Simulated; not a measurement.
# PdS2Cs2Br4, PBE: a self-consistent calculation at fixed positions

Program: an electronic-structure code (development build), plane waves with its own PAW datasets. The cell is a known structure type with other elements put in, at an estimated volume. It was generated, and needn't be a real material.

## Input

Lengths are in Å, energies in eV and positions fractional. Keys for the starting density, mixing and convergence are left out.

```yaml
crystal:
  lattice:
    - [-4.093926, 4.093926, 4.38119]
    - [4.093926, -4.093926, 4.38119]
    - [4.093926, 4.093926, -4.38119]
  atoms:
    - { symbol: Pd, position: [0.0, 0.0, 0.0] }
    - { symbol: S, position: [0.34815, 0.34815, 0.0] }
    - { symbol: S, position: [0.65185, 0.65185, 0.0] }
    - { symbol: Cs, position: [0.75, 0.25, 0.5] }
    - { symbol: Cs, position: [0.25, 0.75, 0.5] }
    - { symbol: Br, position: [0.20356, 0.20356, 0.40712] }
    - { symbol: Br, position: [0.20356, 0.79644, 0.0] }
    - { symbol: Br, position: [0.79644, 0.79644, 0.59288] }
    - { symbol: Br, position: [0.79644, 0.20356, 0.0] }
kpoints:
  mp_grid: { grid: [3, 3, 3], shift: [0.0, 0.0, 0.0] }
magnetization:
  spin_polarized: false
scf:
  occupations: { method: fermi_dirac }
  lower_state_search: "off"
hamiltonian:
  pseudopotentials: { kind: paw }
  xc: pbe
basis:
  ecutwfc: 420
```

## Result

- Free energy: -31256.0703 eV per cell, -3472.8967 eV per atom (its zero depends on the PAW datasets)
- Energy extrapolated to zero smearing: -31255.9304 eV per cell
- Valence electrons: 76
- k-points at the start of the run: 6
- Spin: not polarised

Electrons near each atom are the smooth valence density's integral over a sphere (radii in Å: Pd 1.40, S 1.32, Cs 1.40, Br 1.40). The spheres may overlap, only waves up to 11 Å⁻¹ are summed, and the values aren't ionic charges.

| Atom | Electrons |
|---|---|
| Pd 1 | 17.53 |
| S 2 | 4.83 |
| S 3 | 4.83 |
| Cs 4 | 6.69 |
| Cs 5 | 6.69 |
| Br 6 | 6.15 |
| Br 7 | 6.15 |
| Br 8 | 6.15 |
| Br 9 | 6.15 |

Long-wave Fourier components of the smooth valence density, as its integral over the cell times exp(-iG·r), in electrons:

| h k l | d, Å | Re | Im |
|---|---|---|---|
| 0 1 0 | 5.982 | 16.7 | 0.00 |
| 0 1 -1 | 5.982 | 16.7 | 0.00 |
| 1 0 0 | 5.982 | 16.7 | 0.00 |
| 1 0 -1 | 5.982 | 16.7 | 0.00 |
| 0 0 1 | 5.790 | 14.3 | 0.00 |
| 1 -1 0 | 5.790 | 14.3 | 0.00 |
| 1 1 -1 | 4.381 | 19.9 | 0.00 |
| 1 -1 1 | 4.094 | 16.4 | 0.00 |
| 1 -1 -1 | 4.094 | 16.4 | 0.00 |
| 0 2 -1 | 3.494 | 19.7 | 0.00 |
| 1 1 0 | 3.494 | 19.7 | 0.00 |
| 1 1 -2 | 3.494 | 19.7 | 0.00 |
| 2 0 -1 | 3.494 | 19.7 | 0.00 |
| 2 -1 -1 | 3.379 | 5.68 | 0.00 |

This state isn't known to be the ground state.
